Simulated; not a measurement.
# Ag2Si4O10, a composed functional: a self-consistent calculation at fixed positions

Program: an electronic-structure code (development build), plane waves with its own PAW datasets. The cell is a known structure type with other elements put in, then strained and with its atoms displaced. It was generated, and needn't be a real material.

## Input

Lengths are in Å, energies in eV and positions fractional. Keys for the starting density, mixing and convergence are left out.

```yaml
crystal:
  lattice:
    - [3.336523, 4.269018, -0.059775]
    - [3.171943, -4.141323, -0.096924]
    - [2.949891, 0.02769, -6.435334]
  atoms:
    - { symbol: Ag, position: [0.27569, 0.627911, 0.777994] }
    - { symbol: Ag, position: [0.674746, 0.326254, 0.237944] }
    - { symbol: Si, position: [0.000247, 0.984597, 0.006542] }
    - { symbol: Si, position: [0.978113, 0.96108, 0.511967] }
    - { symbol: Si, position: [0.340987, 0.686598, 0.267478] }
    - { symbol: Si, position: [0.6824, 0.312893, 0.758849] }
    - { symbol: O, position: [0.069986, 0.943859, 0.731622] }
    - { symbol: O, position: [0.945982, 0.060825, 0.262854] }
    - { symbol: O, position: [0.370387, 0.28223, 0.89813] }
    - { symbol: O, position: [0.765588, 0.641945, 0.598036] }
    - { symbol: O, position: [0.63817, 0.755044, 0.108717] }
    - { symbol: O, position: [0.240811, 0.324528, 0.417692] }
    - { symbol: O, position: [0.296707, 0.847801, 0.39648] }
    - { symbol: O, position: [0.139811, 0.709956, 0.091473] }
    - { symbol: O, position: [0.675991, 0.104857, 0.620285] }
    - { symbol: O, position: [0.853761, 0.282856, 0.893809] }
kpoints:
  mp_grid: { grid: [4, 4, 3], shift: [0.5, 0.5, 0.5] }
magnetization:
  spin_polarized: false
scf:
  occupations: { method: fermi_dirac }
  lower_state_search: "off"
hamiltonian:
  pseudopotentials: { kind: paw }
  xc: { exchange: b88, correlation: pbe }
basis:
  ecutwfc: 420
```

## Result

- Free energy: -23460.2061 eV per cell, -1466.2629 eV per atom (its zero depends on the PAW datasets)
- Energy extrapolated to zero smearing: -23460.0781 eV per cell
- Valence electrons: 114
- k-points at the start of the run: 24
- Spin: not polarised

Electrons near each atom are the smooth valence density's integral over a sphere (radii in Å: Ag 1.40, Si 1.40, O 0.95). The spheres may overlap, only waves up to 11 Å⁻¹ are summed, and the values aren't ionic charges.

| Atom | Electrons |
|---|---|
| Ag 1 | 18.03 |
| Ag 2 | 17.90 |
| Si 3 | 4.49 |
| Si 4 | 5.94 |
| Si 5 | 7.39 |
| Si 6 | 7.53 |
| O 7 | 5.74 |
| O 8 | 5.74 |
| O 9 | 5.83 |
| O 10 | 5.99 |
| O 11 | 5.91 |
| O 12 | 5.75 |
| O 13 | 6.01 |
| O 14 | 5.73 |
| O 15 | 5.78 |
| O 16 | 5.92 |

Long-wave Fourier components of the smooth valence density, as its integral over the cell times exp(-iG·r), in electrons:

| h k l | d, Å | Re | Im |
|---|---|---|---|
| 0 0 1 | 6.362 | 2.84 | 0.99 |
| 1 0 0 | 4.892 | -1.25 | -1.54 |
| 1 0 1 | 4.806 | 17.7 | 3.67 |
| 0 1 0 | 4.714 | -7.48 | -1.56 |
| 0 1 1 | 4.675 | -19.2 | -3.70 |
| 1 -1 0 | 4.203 | -11.5 | -0.39 |
| 1 -1 -1 | 3.523 | 8.13 | 2.76 |
| 1 -1 1 | 3.490 | -14.8 | 0.89 |
| 1 0 -1 | 3.339 | -15.5 | -4.17 |
| 0 1 -1 | 3.268 | 5.40 | 3.51 |
| 1 0 2 | 3.258 | 25.4 | -1.65 |
| 1 1 1 | 3.252 | -4.76 | -0.33 |
| 0 1 2 | 3.229 | 20.3 | -0.36 |
| 0 0 2 | 3.181 | -23.8 | 1.91 |

This state isn't known to be the ground state.
